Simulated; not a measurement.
# Zr2Mo4, r2SCAN: a self-consistent calculation at fixed positions

Program: an electronic-structure code (development build), plane waves with its own PAW datasets. The cell is strained, with displaced atoms. It was generated, and needn't be a real material.

## Input

Lengths are in Å, energies in eV and positions fractional. Keys for the starting density, mixing and convergence are left out.

```yaml
crystal:
  lattice:
    - [-0.025295, 3.835037, 3.845826]
    - [3.818355, 0.042195, 3.778336]
    - [3.783197, 3.732389, 0.077353]
  atoms:
    - { symbol: Zr, position: [0.01082, 0.970835, 0.021476] }
    - { symbol: Zr, position: [0.187132, 0.245512, 0.321692] }
    - { symbol: Mo, position: [0.647734, 0.593671, 0.63366] }
    - { symbol: Mo, position: [0.110585, 0.636767, 0.594045] }
    - { symbol: Mo, position: [0.583982, 0.562699, 0.179721] }
    - { symbol: Mo, position: [0.643261, 0.102341, 0.636325] }
kpoints:
  mp_grid: { grid: [4, 4, 4], shift: [0.0, 0.5, 0.0] }
magnetization:
  spin_polarized: false
scf:
  occupations: { method: fermi_dirac, width: 0.0137 }
  lower_state_search: "off"
hamiltonian:
  pseudopotentials: { kind: paw }
  xc: r2scan
basis:
  ecutwfc: 500
```

## Result

- Free energy: -28259.1468 eV per cell, -4709.8578 eV per atom (its zero depends on the PAW datasets)
- Energy extrapolated to zero smearing: -28259.1455 eV per cell
- Valence electrons: 80
- k-points at the start of the run: 32
- Spin: not polarised

Electrons near each atom are the smooth valence density's integral over a sphere (radii in Å: Zr 1.40, Mo 1.40). The spheres may overlap, only waves up to 11 Å⁻¹ are summed, and the values aren't ionic charges.

| Atom | Electrons |
|---|---|
| Zr 1 | 10.05 |
| Zr 2 | 10.11 |
| Mo 3 | 12.93 |
| Mo 4 | 13.07 |
| Mo 5 | 13.06 |
| Mo 6 | 13.01 |

Long-wave Fourier components of the smooth valence density, as the integral over the cell of the density times exp(-iG·r), in electrons:

| h k l | d, Å | Re | Im |
|---|---|---|---|
| 1 0 0 | 4.444 | -2.15 | 6.86 |
| 1 1 1 | 4.404 | -2.17 | -9.52 |
| 0 1 0 | 4.338 | -8.29 | 4.57 |
| 0 0 1 | 4.285 | -13.3 | 3.30 |
| 0 1 1 | 3.813 | 2.04 | 3.56 |
| 1 1 0 | 3.771 | 6.49 | -0.23 |
| 1 0 1 | 3.760 | -5.65 | -1.14 |
| 2 1 1 | 2.716 | 9.19 | 2.93 |
| 1 -1 0 | 2.699 | 9.61 | -2.02 |
| 1 2 1 | 2.686 | 8.65 | 4.17 |
| 1 0 -1 | 2.677 | 9.60 | 0.02 |
| 1 1 2 | 2.656 | 8.84 | -0.47 |
| 0 1 -1 | 2.613 | 10.4 | -2.14 |
| 1 -1 -1 | 2.311 | 7.80 | 11.2 |

This state isn't known to be the ground state.
